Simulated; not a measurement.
# In2Se4Tl2, a composed functional: a self-consistent calculation at fixed positions

Program: an electronic-structure code (development build), plane waves with its own PAW datasets. The cell is a known structure type with other elements put in, at an estimated volume, with no exact symmetry. It was generated, and needn't be a real material.

## Input

Lengths are in Å, energies in eV and positions fractional. Keys for the starting density, mixing and convergence are left out.

```yaml
crystal:
  lattice:
    - [-4.13989113, 4.122087, 3.41627499]
    - [4.18877404, -4.07255543, 3.41550894]
    - [4.08106789, 4.01373118, -3.35781909]
  atoms:
    - { symbol: In, position: [0.758014, 0.228777, 0.423162] }
    - { symbol: In, position: [0.304949, 0.801946, 0.511668] }
    - { symbol: Se, position: [0.704419, 0.178957, 0.793129] }
    - { symbol: Se, position: [0.213265, 0.287805, 0.501866] }
    - { symbol: Se, position: [0.258263, 0.791381, 0.149578] }
    - { symbol: Se, position: [0.7887, 0.651589, 0.490436] }
    - { symbol: Tl, position: [0.251681, 0.263177, 0.050556] }
    - { symbol: Tl, position: [0.728185, 0.728315, 0.974149] }
kpoints:
  mp_grid: { grid: [4, 4, 3], shift: [0.0, 0.5, 0.5] }
magnetization:
  spin_polarized: false
scf:
  occupations: { method: fermi_dirac }
  lower_state_search: "off"
hamiltonian:
  pseudopotentials: { kind: paw }
  xc: { exchange: b88, correlation: vwn5 }
basis:
  ecutwfc: 420
```

## Result

- Free energy: -56593.1600 eV per cell, -7074.1450 eV per atom (its zero depends on the PAW datasets)
- Energy extrapolated to zero smearing: -56593.1569 eV per cell
- Valence electrons: 116
- k-points at the start of the run: 24
- Spin: not polarised

Electrons near each atom are the smooth valence density's integral over a sphere (radii in Å: In 1.40, Se 1.40, Tl 1.40). The spheres may overlap, only waves up to 11 Å⁻¹ are summed, and the values aren't ionic charges.

| Atom | Electrons |
|---|---|
| In 1 | 11.38 |
| In 2 | 11.62 |
| Se 3 | 15.15 |
| Se 4 | 14.90 |
| Se 5 | 15.15 |
| Se 6 | 14.93 |
| Tl 7 | 11.20 |
| Tl 8 | 11.19 |

Long-wave Fourier components of the smooth valence density, as the integral over the cell of the density times exp(-iG·r), in electrons:

| h k l | d, Å | Re | Im |
|---|---|---|---|
| 1 -1 0 | 5.841 | -6.18 | -2.11 |
| 0 0 1 | 5.757 | -16.1 | -4.27 |
| 0 1 0 | 5.303 | 0.74 | -1.85 |
| 1 0 0 | 5.269 | -2.61 | -0.10 |
| 1 0 -1 | 5.230 | 16.0 | 0.33 |
| 0 1 -1 | 5.194 | -5.18 | 3.41 |
| 1 -1 -1 | 4.134 | 8.12 | 2.10 |
| 1 -1 1 | 4.067 | 0.33 | 1.64 |
| 1 1 -1 | 3.415 | 12.7 | 9.67 |
| 1 -2 0 | 3.267 | -37.9 | 8.58 |
| 0 1 1 | 3.255 | 19.3 | 7.81 |
| 2 -1 -1 | 3.250 | -33.1 | 3.88 |
| 2 -1 0 | 3.243 | 17.9 | -4.07 |
| 1 0 1 | 3.231 | -23.7 | -6.46 |

This state isn't known to be the ground state.
